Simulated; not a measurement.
# S2Ta, PBE0: a self-consistent calculation at fixed positions

Program: an electronic-structure code (development build), plane waves with its own PAW datasets. The cell is a known structure type with other elements put in, at an estimated volume. It was generated, and needn't be a real material.

## Input

Lengths are in Å, energies in eV and positions fractional. Keys for the starting density, mixing and convergence are left out.

```yaml
crystal:
  lattice:
    - [3.244751, 0.0, 0.0]
    - [-1.622376, 2.810038, 0.0]
    - [0.0, -1.873355, 6.045159]
  atoms:
    - { symbol: S, position: [0.25, 0.5, 0.75] }
    - { symbol: S, position: [0.75, 0.5, 0.25] }
    - { symbol: Ta, position: [0.0, 0.0, 0.0] }
kpoints:
  mp_grid: { grid: [4, 4, 2], shift: [0, 0, 0] }
magnetization:
  spin_polarized: false
scf:
  occupations: { method: fermi_dirac }
hamiltonian:
  pseudopotentials: { kind: paw }
  xc: pbe0
basis:
  ecutwfc: 420
```

## Result

The hybrid ran on the mesh above. Its free energy and density were then corrected to a 6×7×3 mesh, by adding the change that a PBE run showed between the two meshes.

- Free energy: -11738.9615 eV per cell, -3912.9872 eV per atom (its zero depends on the PAW datasets)
- Valence electrons: 25
- k-points at the start of the run: 14
- Spin: not polarised

Electrons near each atom are the smooth valence density's integral over a sphere (radii in Å: S 1.32, Ta 1.40). The spheres may overlap, only waves up to 11 Å⁻¹ are summed, and the values aren't ionic charges.

| Atom | Electrons |
|---|---|
| S 1 | 5.61 |
| S 2 | 5.61 |
| Ta 3 | 11.50 |

Long-wave Fourier components of the smooth valence density, as its integral over the cell times exp(-iG·r), in electrons:

| h k l | d, Å | Re | Im |
|---|---|---|---|
| 0 0 1 | 6.045 | 10.6 | 0.00 |
| 0 0 2 | 3.023 | 1.19 | 0.00 |
| 0 1 -1 | 2.777 | 5.91 | 0.00 |
| 1 0 0 | 2.777 | 5.90 | 0.00 |
| 1 -1 0 | 2.777 | 5.90 | 0.00 |
| 0 1 0 | 2.684 | 1.39 | 0.00 |
| 1 0 -1 | 2.684 | 1.38 | 0.00 |
| 1 -1 1 | 2.684 | 1.38 | 0.00 |
| 0 1 -2 | 2.389 | 7.86 | 0.00 |
| 1 0 1 | 2.389 | 7.91 | 0.00 |
| 1 -1 -1 | 2.389 | 7.91 | 0.00 |
| 0 1 1 | 2.221 | 4.07 | 0.00 |
| 1 0 -2 | 2.221 | 4.05 | 0.00 |
| 1 -1 2 | 2.221 | 4.05 | 0.00 |

This state isn't known to be the ground state.
